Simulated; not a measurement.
# SF4Rh, a composed functional: a self-consistent calculation at fixed positions

Program: an electronic-structure code (development build), plane waves with its own PAW datasets. The cell is a known structure type with other elements put in, at an estimated volume. It was generated, and needn't be a real material.

## Input

Lengths are in Å, energies in eV and positions fractional. Keys for the starting density, mixing and convergence are left out.

```yaml
crystal:
  lattice:
    - [0.0, 3.791574, 3.791574]
    - [3.791574, 0.0, 3.791574]
    - [3.791574, 3.791574, 0.0]
  atoms:
    - { symbol: S, position: [0.0, 0.0, 0.0] }
    - { symbol: F, position: [0.88, 0.88, 0.88] }
    - { symbol: F, position: [0.88, 0.88, 0.36] }
    - { symbol: F, position: [0.36, 0.88, 0.88] }
    - { symbol: F, position: [0.88, 0.36, 0.88] }
    - { symbol: Rh, position: [0.75, 0.75, 0.75] }
kpoints:
  mp_grid: { grid: [4, 4, 4], shift: [0.0, 0.0, 0.0] }
magnetization:
  spin_polarized: false
scf:
  occupations: { method: fermi_dirac }
  lower_state_search: "off"
hamiltonian:
  pseudopotentials: { kind: paw }
  xc: { exchange: r2scan, correlation: pbe }
basis:
  ecutwfc: 500
```

## Result

- Free energy: -10536.1964 eV per cell, -1756.0327 eV per atom (its zero depends on the PAW datasets)
- Energy extrapolated to zero smearing: -10536.1692 eV per cell
- Valence electrons: 51
- k-points at the start of the run: 8
- Spin: not polarised

Electrons near each atom are the smooth valence density's integral over a sphere (radii in Å: S 1.32, F 0.96, Rh 1.40). The spheres may overlap, only waves up to 11 Å⁻¹ are summed, and the values aren't ionic charges.

| Atom | Electrons |
|---|---|
| S 1 | 8.82 |
| F 2 | 7.13 |
| F 3 | 7.13 |
| F 4 | 7.13 |
| F 5 | 7.13 |
| Rh 6 | 19.07 |

Long-wave Fourier components of the smooth valence density, as its integral over the cell times exp(-iG·r), in electrons:

| h k l | d, Å | Re | Im |
|---|---|---|---|
| 0 0 1 | 4.378 | 13.3 | 21.5 |
| 0 1 0 | 4.378 | 13.3 | 21.5 |
| 1 0 0 | 4.378 | 13.3 | 21.5 |
| 1 1 1 | 4.378 | 13.3 | -21.5 |
| 0 1 1 | 3.792 | -7.78 | 0.00 |
| 1 0 1 | 3.792 | -7.78 | 0.00 |
| 1 1 0 | 3.792 | -7.78 | 0.00 |
| 0 1 -1 | 2.681 | 11.9 | 0.00 |
| 1 0 -1 | 2.681 | 11.9 | 0.00 |
| 1 1 2 | 2.681 | 11.9 | 0.00 |
| 1 2 1 | 2.681 | 11.9 | 0.00 |
| 1 -1 0 | 2.681 | 11.9 | 0.00 |
| 2 1 1 | 2.681 | 11.9 | 0.00 |
| 0 1 2 | 2.286 | -4.75 | -1.74 |

This state isn't known to be the ground state.
